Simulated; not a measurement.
# Na4Eu4As4S15Se, a composed functional: a self-consistent calculation at fixed positions

Program: an electronic-structure code (development build), plane waves with its own PAW datasets. The cell is a crystal's, with a point defect. It was generated, and needn't be a real material.

## Input

Lengths are in Å, energies in eV and positions fractional. Keys for the starting density, mixing and convergence are left out.

```yaml
crystal:
  lattice:
    - [-9.787722, -5.057777, 3.487481]
    - [9.958797, -5.349577, 3.563485]
    - [-0.05983, 5.161883, 3.463925]
  atoms:
    - { symbol: Na, position: [0.802785, 0.032493, 0.358334] }
    - { symbol: Na, position: [0.263262, 0.519313, 0.387713] }
    - { symbol: Na, position: [0.325693, 0.075125, 0.767556] }
    - { symbol: Na, position: [0.840968, 0.601145, 0.74805] }
    - { symbol: Eu, position: [0.729592, 0.253089, 0.039977] }
    - { symbol: Eu, position: [0.259994, 0.744538, 0.022029] }
    - { symbol: Eu, position: [0.010201, 0.017328, 0.010213] }
    - { symbol: Eu, position: [0.489974, 0.513336, 0.991975] }
    - { symbol: As, position: [0.495675, 0.259247, 0.316228] }
    - { symbol: As, position: [0.031468, 0.781687, 0.383082] }
    - { symbol: As, position: [0.07027, 0.329455, 0.818652] }
    - { symbol: As, position: [0.582658, 0.821039, 0.781864] }
    - { symbol: S, position: [0.531011, 0.100308, 0.207581] }
    - { symbol: Se, position: [0.021122, 0.577639, 0.159951] }
    - { symbol: S, position: [0.890598, 0.308763, 0.607798] }
    - { symbol: S, position: [0.380866, 0.82111, 0.618912] }
    - { symbol: S, position: [0.320318, 0.227823, 0.125124] }
    - { symbol: S, position: [0.830242, 0.757896, 0.155582] }
    - { symbol: S, position: [0.074459, 0.143064, 0.640805] }
    - { symbol: S, position: [0.555182, 0.632868, 0.600378] }
    - { symbol: S, position: [0.561416, 0.313875, 0.739239] }
    - { symbol: S, position: [0.051157, 0.782897, 0.722184] }
    - { symbol: S, position: [0.239472, 0.484557, 0.84089] }
    - { symbol: S, position: [0.732762, 0.986865, 0.886143] }
    - { symbol: S, position: [0.99411, 0.246237, 0.101944] }
    - { symbol: S, position: [0.562507, 0.801531, 0.153307] }
    - { symbol: S, position: [0.679466, 0.445306, 0.299553] }
    - { symbol: S, position: [0.181532, 0.917579, 0.320877] }
kpoints:
  mp_grid: { grid: [2, 2, 3], shift: [0.0, 0.0, 0.5] }
magnetization:
  spin_polarized: false
scf:
  occupations: { method: fermi_dirac }
  lower_state_search: "off"
hamiltonian:
  pseudopotentials: { kind: paw }
  xc: { exchange: pbe, correlation: pbe }
basis:
  ecutwfc: 420
```

## Result

- Free energy: -79429.0931 eV per cell, -2836.7533 eV per atom (its zero depends on the PAW datasets)
- Energy extrapolated to zero smearing: -79427.2781 eV per cell
- Valence electrons: 270
- k-points at the start of the run: 8
- Spin: not polarised

Electrons near each atom are the smooth valence density's integral over a sphere (radii in Å: Na 1.40, Eu 1.40, As 1.40, S 1.32, Se 1.40). The spheres may overlap, only waves up to 11 Å⁻¹ are summed, and the values aren't ionic charges.

| Atom | Electrons |
|---|---|
| Na 1 | 8.27 |
| Na 2 | 8.18 |
| Na 3 | 8.28 |
| Na 4 | 8.30 |
| Eu 5 | 14.68 |
| Eu 6 | 14.64 |
| Eu 7 | 14.67 |
| Eu 8 | 14.66 |
| As 9 | 14.68 |
| As 10 | 14.74 |
| As 11 | 14.74 |
| As 12 | 14.86 |
| S 13 | 5.46 |
| Se 14 | 14.99 |
| S 15 | 5.38 |
| S 16 | 5.21 |
| S 17 | 5.59 |
| S 18 | 5.21 |
| S 19 | 5.31 |
| S 20 | 5.38 |
| S 21 | 5.25 |
| S 22 | 5.51 |
| S 23 | 5.67 |
| S 24 | 5.88 |
| S 25 | 5.33 |
| S 26 | 5.25 |
| S 27 | 5.28 |
| S 28 | 5.63 |

Long-wave Fourier components of the smooth valence density, as its integral over the cell times exp(-iG·r), in electrons:

| h k l | d, Å | Re | Im |
|---|---|---|---|
| 0 1 0 | 10.133 | -6.40 | 4.54 |
| 1 0 0 | 9.938 | 10.3 | -4.40 |
| 1 -1 0 | 9.870 | -7.28 | -1.28 |
| 0 1 -1 | 5.922 | -2.81 | -8.51 |
| 1 0 -1 | 5.847 | -1.17 | 6.20 |
| 1 1 0 | 5.826 | 22.3 | 15.1 |
| 1 -2 0 | 5.785 | 9.71 | 4.58 |
| 0 0 1 | 5.763 | 46.9 | -7.33 |
| 2 -1 0 | 5.676 | -11.8 | 1.14 |
| 1 1 -1 | 5.181 | -34.6 | 15.0 |
| 0 2 0 | 5.067 | -26.3 | -0.51 |
| 1 -1 1 | 4.998 | -34.4 | 29.4 |
| 2 0 0 | 4.969 | 36.9 | -19.6 |
| 1 -1 -1 | 4.955 | 28.6 | 4.64 |

This state isn't known to be the ground state.
